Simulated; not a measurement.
# Zn2Fe4O8, r2SCAN: a self-consistent calculation at fixed positions

Program: an electronic-structure code (development build), plane waves with its own PAW datasets. The cell is a known structure type with other elements put in, at an estimated volume. It was generated, and needn't be a real material.

## Input

Lengths are in Å, energies in eV and positions fractional. Keys for the starting density, mixing and convergence are left out.

```yaml
crystal:
  lattice:
    - [0.0, 4.00340432, 4.00340432]
    - [4.00340432, 0.0, 4.00340432]
    - [4.00340432, 4.00340432, 0.0]
  atoms:
    - { symbol: Zn, position: [0.125, 0.125, 0.125] }
    - { symbol: Zn, position: [0.875, 0.875, 0.875] }
    - { symbol: Fe, position: [0.5, 0.5, 0.5] }
    - { symbol: Fe, position: [0.0, 0.5, 0.5] }
    - { symbol: Fe, position: [0.5, 0.5, 0.0] }
    - { symbol: Fe, position: [0.5, 0.0, 0.5] }
    - { symbol: O, position: [0.2637, 0.2637, 0.2637] }
    - { symbol: O, position: [0.2911, 0.7363, 0.7363] }
    - { symbol: O, position: [0.2637, 0.2637, 0.7089] }
    - { symbol: O, position: [0.7363, 0.2911, 0.7363] }
    - { symbol: O, position: [0.7089, 0.2637, 0.2637] }
    - { symbol: O, position: [0.7363, 0.7363, 0.7363] }
    - { symbol: O, position: [0.2637, 0.7089, 0.2637] }
    - { symbol: O, position: [0.7363, 0.7363, 0.2911] }
kpoints:
  mp_grid: { grid: [4, 4, 4], shift: [0.0, 0.0, 0.0] }
magnetization:
  spin_polarized: false
scf:
  occupations: { method: gaussian, width: 0.0347 }
  lower_state_search: "off"
hamiltonian:
  pseudopotentials: { kind: paw }
  xc: r2scan
basis:
  ecutwfc: 500
```

## Result

- Free energy: -29141.5814 eV per cell, -2081.5415 eV per atom (its zero depends on the PAW datasets)
- Energy extrapolated to zero smearing: -29141.5724 eV per cell
- Valence electrons: 136
- k-points at the start of the run: 8
- Spin: not polarised

Electrons near each atom are the smooth valence density's integral over a sphere (radii in Å: Zn 1.40, Fe 1.40, O 0.95). The spheres may overlap, only waves up to 11 Å⁻¹ are summed, and the values aren't ionic charges.

| Atom | Electrons |
|---|---|
| Zn 1 | 12.04 |
| Zn 2 | 12.04 |
| Fe 3 | 17.18 |
| Fe 4 | 17.18 |
| Fe 5 | 17.18 |
| Fe 6 | 17.18 |
| O 7 | 5.83 |
| O 8 | 5.83 |
| O 9 | 5.83 |
| O 10 | 5.83 |
| O 11 | 5.83 |
| O 12 | 5.83 |
| O 13 | 5.83 |
| O 14 | 5.83 |

Long-wave Fourier components of the smooth valence density, as its integral over the cell times exp(-iG·r), in electrons:

| h k l | d, Å | Re | Im |
|---|---|---|---|
| 0 0 1 | 4.623 | -18.4 | 0.00 |
| 0 1 0 | 4.623 | -18.4 | 0.00 |
| 1 0 0 | 4.623 | -18.4 | 0.00 |
| 1 1 1 | 4.623 | 18.4 | 0.00 |
| 0 1 -1 | 2.831 | 17.3 | 0.00 |
| 1 0 -1 | 2.831 | 17.3 | 0.00 |
| 1 1 2 | 2.831 | -17.3 | 0.00 |
| 1 2 1 | 2.831 | -17.3 | 0.00 |
| 1 -1 0 | 2.831 | 17.3 | 0.00 |
| 2 1 1 | 2.831 | -17.3 | 0.00 |
| 0 1 2 | 2.414 | -29.0 | 0.00 |
| 0 2 1 | 2.414 | -29.0 | 0.00 |
| 1 0 2 | 2.414 | -29.0 | 0.00 |
| 1 1 -1 | 2.414 | 29.0 | 0.00 |

This state isn't known to be the ground state.
